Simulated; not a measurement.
# O3TiLa, PBE: a self-consistent calculation at fixed positions

Program: an electronic-structure code (development build), plane waves with its own PAW datasets. The cell matches entry 4124868 of the Crystallography Open Database, at 1.030 times its volume per atom.

## Input

Lengths are in Å, energies in eV and positions fractional. Keys for the starting density, mixing and convergence are left out.

```yaml
crystal:
  lattice:
    - [3.958278, 0.0, 0.0]
    - [0.0, 3.958278, 0.0]
    - [0.0, 0.0, 3.958278]
  atoms:
    - { symbol: O, position: [0.5, 0.5, 0.0] }
    - { symbol: O, position: [0.0, 0.5, 0.5] }
    - { symbol: O, position: [0.5, 0.0, 0.5] }
    - { symbol: Ti, position: [0.5, 0.5, 0.5] }
    - { symbol: La, position: [0.0, 0.0, 0.0] }
kpoints:
  mp_grid: { grid: [5, 5, 5], shift: [0.5, 0.5, 0.5] }
magnetization:
  spin_polarized: false
scf:
  occupations: { method: fermi_dirac, width: 0.0143 }
  lower_state_search: "off"
hamiltonian:
  pseudopotentials: { kind: paw }
  xc: pbe
basis:
  ecutwfc: 420
```

## Result

- Free energy: -10460.5570 eV per cell, -2092.1114 eV per atom (its zero depends on the PAW datasets)
- Energy extrapolated to zero smearing: -10460.5559 eV per cell
- Valence electrons: 41
- k-points at the start of the run: 10
- Spin: not polarised

Electrons near each atom are the smooth valence density's integral over a sphere (radii in Å: O 0.95, Ti 1.40, La 1.40). The spheres may overlap, only waves up to 11 Å⁻¹ are summed, and the values aren't ionic charges.

| Atom | Electrons |
|---|---|
| O 1 | 5.73 |
| O 2 | 5.73 |
| O 3 | 5.73 |
| Ti 4 | 12.04 |
| La 5 | 8.12 |

Long-wave Fourier components of the smooth valence density, as the integral over the cell of the density times exp(-iG·r), in electrons:

| h k l | d, Å | Re | Im |
|---|---|---|---|
| 0 0 1 | 3.958 | -8.02 | 0.00 |
| 0 1 0 | 3.958 | -8.02 | 0.00 |
| 1 0 0 | 3.958 | -8.02 | 0.00 |
| 0 1 1 | 2.799 | 6.11 | 0.00 |
| 0 1 -1 | 2.799 | 6.11 | 0.00 |
| 1 0 1 | 2.799 | 6.11 | 0.00 |
| 1 0 -1 | 2.799 | 6.11 | 0.00 |
| 1 1 0 | 2.799 | 6.11 | 0.00 |
| 1 -1 0 | 2.799 | 6.11 | 0.00 |
| 1 1 1 | 2.285 | 7.37 | 0.00 |
| 1 1 -1 | 2.285 | 7.37 | 0.00 |
| 1 -1 1 | 2.285 | 7.37 | 0.00 |
| 1 -1 -1 | 2.285 | 7.37 | 0.00 |
| 0 0 2 | 1.979 | 15.0 | 0.00 |

This state isn't known to be the ground state.
